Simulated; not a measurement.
# F8Zn2Sr2, PBE: a self-consistent calculation at fixed positions

Program: an electronic-structure code (development build), plane waves with its own PAW datasets. The cell is strained, with displaced atoms. It was generated, and needn't be a real material.

## Input

Lengths are in Å, energies in eV and positions fractional. Keys for the starting density, mixing and convergence are left out.

```yaml
crystal:
  lattice:
    - [-0.005851, 5.370123, 0.022509]
    - [5.402655, -0.005851, 0.022514]
    - [2.674316, 2.658055, -5.751506]
  atoms:
    - { symbol: F, position: [0.213761, 0.269713, 0.845534] }
    - { symbol: F, position: [0.04048, 0.191056, 0.362814] }
    - { symbol: F, position: [0.941687, 0.819, 0.834783] }
    - { symbol: F, position: [0.652066, 0.463564, 0.287661] }
    - { symbol: F, position: [0.541285, 0.888144, 0.679159] }
    - { symbol: F, position: [0.675062, 0.032111, 0.207276] }
    - { symbol: F, position: [0.807571, 0.374743, 0.68024] }
    - { symbol: F, position: [0.158813, 0.802103, 0.133716] }
    - { symbol: Zn, position: [0.997196, 0.009881, 0.008507] }
    - { symbol: Zn, position: [0.728113, 0.255057, 0.512975] }
    - { symbol: Sr, position: [0.468212, 0.507198, 0.011614] }
    - { symbol: Sr, position: [0.233029, 0.766026, 0.47152] }
kpoints:
  mp_grid: { grid: [4, 4, 3], shift: [0.0, 0.5, 0.5] }
magnetization:
  spin_polarized: false
scf:
  occupations: { method: fermi_dirac }
  lower_state_search: "off"
hamiltonian:
  pseudopotentials: { kind: paw }
  xc: pbe
basis:
  ecutwfc: 420
```

## Result

- Free energy: -20202.8514 eV per cell, -1683.5710 eV per atom (its zero depends on the PAW datasets)
- Energy extrapolated to zero smearing: -20202.8514 eV per cell
- Valence electrons: 100
- k-points at the start of the run: 24
- Spin: not polarised

Electrons near each atom are the smooth valence density's integral over a sphere (radii in Å: F 0.96, Zn 1.40, Sr 1.40). The spheres may overlap, only waves up to 11 Å⁻¹ are summed, and the values aren't ionic charges.

| Atom | Electrons |
|---|---|
| F 1 | 6.94 |
| F 2 | 6.82 |
| F 3 | 6.73 |
| F 4 | 6.80 |
| F 5 | 6.74 |
| F 6 | 6.77 |
| F 7 | 6.81 |
| F 8 | 6.91 |
| Zn 9 | 14.66 |
| Zn 10 | 13.54 |
| Sr 11 | 8.05 |
| Sr 12 | 8.01 |

Long-wave Fourier components of the smooth valence density, as the integral over the cell of the density times exp(-iG·r), in electrons:

| h k l | d, Å | Re | Im |
|---|---|---|---|
| 0 0 1 | 5.774 | 1.93 | -1.17 |
| 0 1 0 | 4.909 | 10.3 | -7.05 |
| 1 0 0 | 4.885 | 9.29 | 9.68 |
| 0 1 1 | 4.878 | 6.37 | 9.01 |
| 1 0 1 | 4.854 | 7.43 | -10.6 |
| 1 -1 0 | 3.813 | -0.59 | -0.96 |
| 1 1 1 | 3.804 | 1.03 | -3.21 |
| 1 1 0 | 3.194 | 28.0 | -3.79 |
| 1 -1 -1 | 3.182 | 30.3 | -2.24 |
| 1 -1 1 | 3.182 | 28.5 | -0.03 |
| 1 1 2 | 3.160 | 28.2 | -3.19 |
| 0 1 -1 | 3.147 | 7.00 | 11.3 |
| 1 0 -1 | 3.141 | 8.09 | -12.9 |
| 0 1 2 | 3.123 | 10.3 | -6.03 |

This state isn't known to be the ground state.
